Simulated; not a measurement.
# In3Rh3Sm3, PBE: a self-consistent calculation at fixed positions

Program: an electronic-structure code (development build), plane waves with its own PAW datasets. The cell matches entry 1534768 of the Crystallography Open Database, at 1.002 times its volume per atom.

## Input

Lengths are in Å, energies in eV and positions fractional. Keys for the starting density, mixing and convergence are left out.

```yaml
crystal:
  lattice:
    - [3.757216, 6.507684, 0.0]
    - [-3.757216, 6.507684, 0.0]
    - [0.0, 0.0, 3.977916]
  atoms:
    - { symbol: In, position: [0.74758, 0.25242, 0.0] }
    - { symbol: In, position: [0.25242, 0.0, 0.0] }
    - { symbol: In, position: [0.0, 0.74758, 0.0] }
    - { symbol: Rh, position: [0.0, 0.0, 0.5] }
    - { symbol: Rh, position: [0.3333, 0.3334, 0.0] }
    - { symbol: Rh, position: [0.6667, 0.6666, 0.0] }
    - { symbol: Sm, position: [0.40915, 0.59085, 0.5] }
    - { symbol: Sm, position: [0.59085, 0.0, 0.5] }
    - { symbol: Sm, position: [0.0, 0.40915, 0.5] }
kpoints:
  mp_grid: { grid: [3, 3, 5], shift: [0.0, 0.0, 0.0] }
magnetization:
  spin_polarized: false
scf:
  occupations: { method: fermi_dirac }
  lower_state_search: "off"
hamiltonian:
  pseudopotentials: { kind: paw }
  xc: pbe
basis:
  ecutwfc: 420
```

## Result

- Free energy: -60728.7070 eV per cell, -6747.6341 eV per atom (its zero depends on the PAW datasets)
- Energy extrapolated to zero smearing: -60727.5446 eV per cell
- Valence electrons: 138
- k-points at the start of the run: 12
- Spin: not polarised

Electrons near each atom are the smooth valence density's integral over a sphere (radii in Å: In 1.40, Rh 1.40, Sm 1.40). The spheres may overlap, only waves up to 11 Å⁻¹ are summed, and the values aren't ionic charges.

| Atom | Electrons |
|---|---|
| In 1 | 11.62 |
| In 2 | 11.62 |
| In 3 | 11.62 |
| Rh 4 | 16.34 |
| Rh 5 | 16.25 |
| Rh 6 | 16.25 |
| Sm 7 | 13.75 |
| Sm 8 | 13.75 |
| Sm 9 | 13.75 |

Long-wave Fourier components of the smooth valence density, as its integral over the cell times exp(-iG·r), in electrons:

| h k l | d, Å | Re | Im |
|---|---|---|---|
| 0 1 0 | 6.508 | 1.66 | 0.00 |
| 1 0 0 | 6.508 | 1.68 | 0.00 |
| 1 1 0 | 6.508 | 1.68 | 0.00 |
| 0 0 1 | 3.978 | 8.26 | 0.00 |
| 1 2 0 | 3.757 | 15.3 | 2.59 |
| 1 -1 0 | 3.757 | 15.3 | 2.59 |
| 2 1 0 | 3.757 | 15.3 | -2.59 |
| 0 1 1 | 3.394 | -9.00 | 0.00 |
| 0 1 -1 | 3.394 | -9.00 | 0.00 |
| 1 0 1 | 3.394 | -8.99 | 0.00 |
| 1 0 -1 | 3.394 | -8.99 | 0.00 |
| 1 1 1 | 3.394 | -8.99 | 0.00 |
| 1 1 -1 | 3.394 | -8.99 | 0.00 |
| 0 2 0 | 3.254 | 9.03 | 0.00 |

This state isn't known to be the ground state.
